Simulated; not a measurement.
# Br4Be, PBEsol: a self-consistent calculation at fixed positions

Program: an electronic-structure code (development build), plane waves with its own PAW datasets. The cell is a crystal's, with a point defect. It was generated, and needn't be a real material.

## Input

Lengths are in Å, energies in eV and positions fractional. Keys for the starting density, mixing and convergence are left out.

```yaml
crystal:
  lattice:
    - [0.172568, -0.016564, 5.238168]
    - [5.180721, 0.041932, 0.173377]
    - [2.543249, 5.303089, -2.547942]
  atoms:
    - { symbol: Br, position: [0.125757, 0.088554, 0.212661] }
    - { symbol: Br, position: [0.86638, 0.923015, 0.748593] }
    - { symbol: Br, position: [0.368033, 0.332422, 0.765448] }
    - { symbol: Br, position: [0.602434, 0.652493, 0.250251] }
    - { symbol: Be, position: [0.237644, 0.007846, 0.970119] }
kpoints:
  mp_grid: { grid: [4, 4, 4], shift: [0.5, 0.5, 0.0] }
magnetization:
  spin_polarized: false
scf:
  occupations: { method: fermi_dirac }
  lower_state_search: "off"
hamiltonian:
  pseudopotentials: { kind: paw }
  xc: pbesol
basis:
  ecutwfc: 420
```

## Result

- Free energy: -11037.5371 eV per cell, -2207.5074 eV per atom (its zero depends on the PAW datasets)
- Energy extrapolated to zero smearing: -11037.4050 eV per cell
- Valence electrons: 30
- k-points at the start of the run: 32
- Spin: not polarised

Electrons near each atom are the smooth valence density's integral over a sphere (radii in Å: Br 1.40, Be 1.31). The spheres may overlap, only waves up to 11 Å⁻¹ are summed, and the values aren't ionic charges.

| Atom | Electrons |
|---|---|
| Br 1 | 6.00 |
| Br 2 | 5.96 |
| Br 3 | 6.00 |
| Br 4 | 5.95 |
| Be 5 | 2.77 |

Long-wave Fourier components of the smooth valence density, as its integral over the cell times exp(-iG·r), in electrons:

| h k l | d, Å | Re | Im |
|---|---|---|---|
| 0 0 1 | 5.273 | 2.94 | 0.34 |
| 1 0 -1 | 4.698 | 0.81 | -2.86 |
| 0 1 1 | 4.673 | 5.20 | -0.18 |
| 1 0 0 | 4.672 | -0.41 | -1.64 |
| 0 1 0 | 4.615 | 4.27 | -0.60 |
| 1 1 0 | 3.806 | 0.52 | -1.01 |
| 1 -1 -1 | 3.561 | 1.26 | -1.12 |
| 1 1 1 | 3.096 | -11.2 | -1.74 |
| 1 1 -1 | 3.076 | 11.2 | -0.28 |
| 1 -1 -2 | 2.973 | -10.2 | -0.46 |
| 1 -1 0 | 2.930 | 10.4 | 0.01 |
| 0 1 2 | 2.929 | -1.28 | -1.10 |
| 1 0 -2 | 2.927 | 0.77 | 0.81 |
| 1 0 1 | 2.908 | 0.08 | -0.81 |

This state isn't known to be the ground state.
